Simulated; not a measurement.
# Bi2Br2S2, PBE: a self-consistent calculation at fixed positions

Program: an electronic-structure code (development build), plane waves with its own PAW datasets. The cell is a known structure type with other elements put in, at an estimated volume. It was generated, and needn't be a real material. It carries a charge of +1 e.

## Input

Lengths are in Å, energies in eV and positions fractional. Keys for the starting density, mixing and convergence are left out.

```yaml
crystal:
  lattice:
    - [6.322678, 0.0, 0.0]
    - [0.0, 4.333521, 0.0]
    - [-0.205411, 0.0, 8.847335]
  atoms:
    - { symbol: Bi, position: [0.049, 0.25, 0.202], spin: 0.1667 }
    - { symbol: Bi, position: [0.951, 0.75, 0.798], spin: 0.1667 }
    - { symbol: Br, position: [0.737, 0.25, 0.027], spin: 0.1667 }
    - { symbol: Br, position: [0.263, 0.75, 0.973], spin: 0.1667 }
    - { symbol: S, position: [0.351, 0.25, 0.364], spin: 0.1667 }
    - { symbol: S, position: [0.649, 0.75, 0.636], spin: 0.1667 }
kpoints:
  mp_grid: { grid: [3, 4, 2], shift: [0.5, 0.5, 0.5] }
magnetization:
  spin_polarized: true
scf:
  occupations: { method: fermi_dirac, width: 0.0477 }
hamiltonian:
  pseudopotentials: { kind: paw }
  xc: pbe
basis:
  ecutwfc: 420
total_charge: 1.0
```

## Result

- Free energy: -32163.2442 eV per cell, -5360.5407 eV per atom (its zero depends on the PAW datasets)
- Energy extrapolated to zero smearing: -32163.2298 eV per cell
- Valence electrons: 55
- k-points at the start of the run: 6
- Spin: collinear
- Total spin moment of the cell: about 0.9 μB

Electrons near each atom are the smooth valence density's integral over a sphere (radii in Å: Bi 1.40, Br 1.40, S 1.32). The spheres may overlap, only waves up to 11 Å⁻¹ are summed, and the values aren't ionic charges. The spin moments are the program's own, from other spheres that don't overlap.

| Atom | Electrons | Spin moment, μB |
|---|---|---|
| Bi 1 | 12.74 | 0.03 |
| Bi 2 | 12.74 | 0.03 |
| Br 3 | 6.07 | 0.10 |
| Br 4 | 6.07 | 0.10 |
| S 5 | 5.04 | 0.19 |
| S 6 | 5.04 | 0.19 |

Long-wave Fourier components of the smooth valence density, as the integral over the cell of the density times exp(-iG·r), in electrons:

| h k l | d, Å | Re | Im |
|---|---|---|---|
| 0 0 1 | 8.847 | 13.2 | 0.00 |
| 1 0 0 | 6.321 | 16.7 | 0.00 |
| 1 0 -1 | 5.201 | 19.9 | 0.00 |
| 1 0 1 | 5.088 | -1.41 | 0.00 |
| 0 0 2 | 4.424 | -9.89 | 0.00 |
| 0 1 1 | 3.892 | -25.6 | 0.00 |
| 0 1 -1 | 3.892 | 25.6 | 0.00 |
| 1 0 -2 | 3.664 | -19.3 | 0.00 |
| 1 0 2 | 3.585 | -9.31 | 0.00 |
| 1 1 0 | 3.574 | -3.52 | 0.00 |
| 1 -1 0 | 3.574 | 3.52 | 0.00 |
| 1 1 -1 | 3.329 | 21.4 | 0.00 |
| 1 -1 -1 | 3.329 | -21.4 | 0.00 |
| 1 1 1 | 3.299 | -4.81 | 0.00 |

This state isn't known to be the ground state.
